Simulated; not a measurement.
# Re5Ti5Ir4P4, PBE: a self-consistent calculation at fixed positions

Program: an electronic-structure code (development build), plane waves with its own PAW datasets. The cell is a stack of two films. It was generated, and needn't be a real material.

## Input

Lengths are in Å, energies in eV and positions fractional. Keys for the starting density, mixing and convergence are left out.

```yaml
crystal:
  lattice:
    - [3.239551, -0.09136, -0.046328]
    - [-0.09136, 3.113678, -0.040597]
    - [-0.430448, -0.377201, 28.639801]
  atoms:
    - { symbol: Re, position: [0.954645, 0.52734, 0.028364] }
    - { symbol: Re, position: [0.934133, 0.517819, 0.14511] }
    - { symbol: Re, position: [0.963261, 0.488016, 0.25976] }
    - { symbol: Re, position: [0.966043, 0.484039, 0.371141] }
    - { symbol: Re, position: [0.936735, 0.473852, 0.479053] }
    - { symbol: Ti, position: [0.482982, 0.992027, 0.084839] }
    - { symbol: Ti, position: [0.485165, 0.994289, 0.196058] }
    - { symbol: Ti, position: [0.479836, 0.992852, 0.31528] }
    - { symbol: Ti, position: [0.487408, 0.002883, 0.427565] }
    - { symbol: Ti, position: [0.453447, 0.980213, 0.540401] }
    - { symbol: Ir, position: [0.443364, 0.493821, 0.653034] }
    - { symbol: Ir, position: [0.440081, 0.50802, 0.7541] }
    - { symbol: Ir, position: [0.388777, 0.49816, 0.858537] }
    - { symbol: Ir, position: [0.43052, 0.506234, 0.956376] }
    - { symbol: P, position: [0.90152, 0.006431, 0.599026] }
    - { symbol: P, position: [0.908247, 0.053351, 0.69766] }
    - { symbol: P, position: [0.916718, 0.970507, 0.809039] }
    - { symbol: P, position: [0.911211, 0.010062, 0.905224] }
kpoints:
  mp_grid: { grid: [6, 6, 1], shift: [0.0, 0.5, 0.0] }
magnetization:
  spin_polarized: false
scf:
  occupations: { method: fermi_dirac }
  lower_state_search: "off"
hamiltonian:
  pseudopotentials: { kind: paw }
  xc: pbe
basis:
  ecutwfc: 420
```

## Result

- Free energy: -117601.5920 eV per cell, -6533.4218 eV per atom (its zero depends on the PAW datasets)
- Energy extrapolated to zero smearing: -117601.2962 eV per cell
- Valence electrons: 223
- k-points at the start of the run: 18
- Spin: not polarised

Electrons near each atom are the smooth valence density's integral over a sphere (radii in Å: Re 1.40, Ti 1.40, Ir 1.40, P 1.39). The spheres may overlap, only waves up to 11 Å⁻¹ are summed, and the values aren't ionic charges.

| Atom | Electrons |
|---|---|
| Re 1 | 13.51 |
| Re 2 | 13.65 |
| Re 3 | 13.51 |
| Re 4 | 13.62 |
| Re 5 | 13.65 |
| Ti 6 | 11.08 |
| Ti 7 | 11.16 |
| Ti 8 | 11.18 |
| Ti 9 | 11.31 |
| Ti 10 | 11.16 |
| Ir 11 | 15.98 |
| Ir 12 | 15.81 |
| Ir 13 | 16.04 |
| Ir 14 | 15.90 |
| P 15 | 4.75 |
| P 16 | 4.70 |
| P 17 | 4.60 |
| P 18 | 4.69 |

Long-wave Fourier components of the smooth valence density, as its integral over the cell times exp(-iG·r), in electrons:

| h k l | d, Å | Re | Im |
|---|---|---|---|
| 0 0 1 | 28.623 | 3.00 | -9.15 |
| 0 0 2 | 14.311 | -0.64 | 5.84 |
| 0 0 3 | 9.541 | 0.62 | -6.97 |
| 0 0 4 | 7.156 | 0.12 | 7.88 |
| 0 0 5 | 5.724 | -5.01 | -4.21 |
| 0 0 6 | 4.771 | 9.32 | 2.76 |
| 0 0 7 | 4.089 | -2.30 | -1.45 |
| 0 0 8 | 3.578 | 9.65 | -6.54 |
| 1 0 0 | 3.234 | -27.0 | -6.44 |
| 1 0 -1 | 3.225 | -17.8 | 21.2 |
| 1 0 1 | 3.203 | 13.4 | -30.6 |
| 0 0 9 | 3.180 | -1.94 | 21.8 |
| 1 0 -2 | 3.176 | 0.24 | 2.60 |
| 1 0 2 | 3.134 | 12.4 | 3.50 |

This state isn't known to be the ground state.
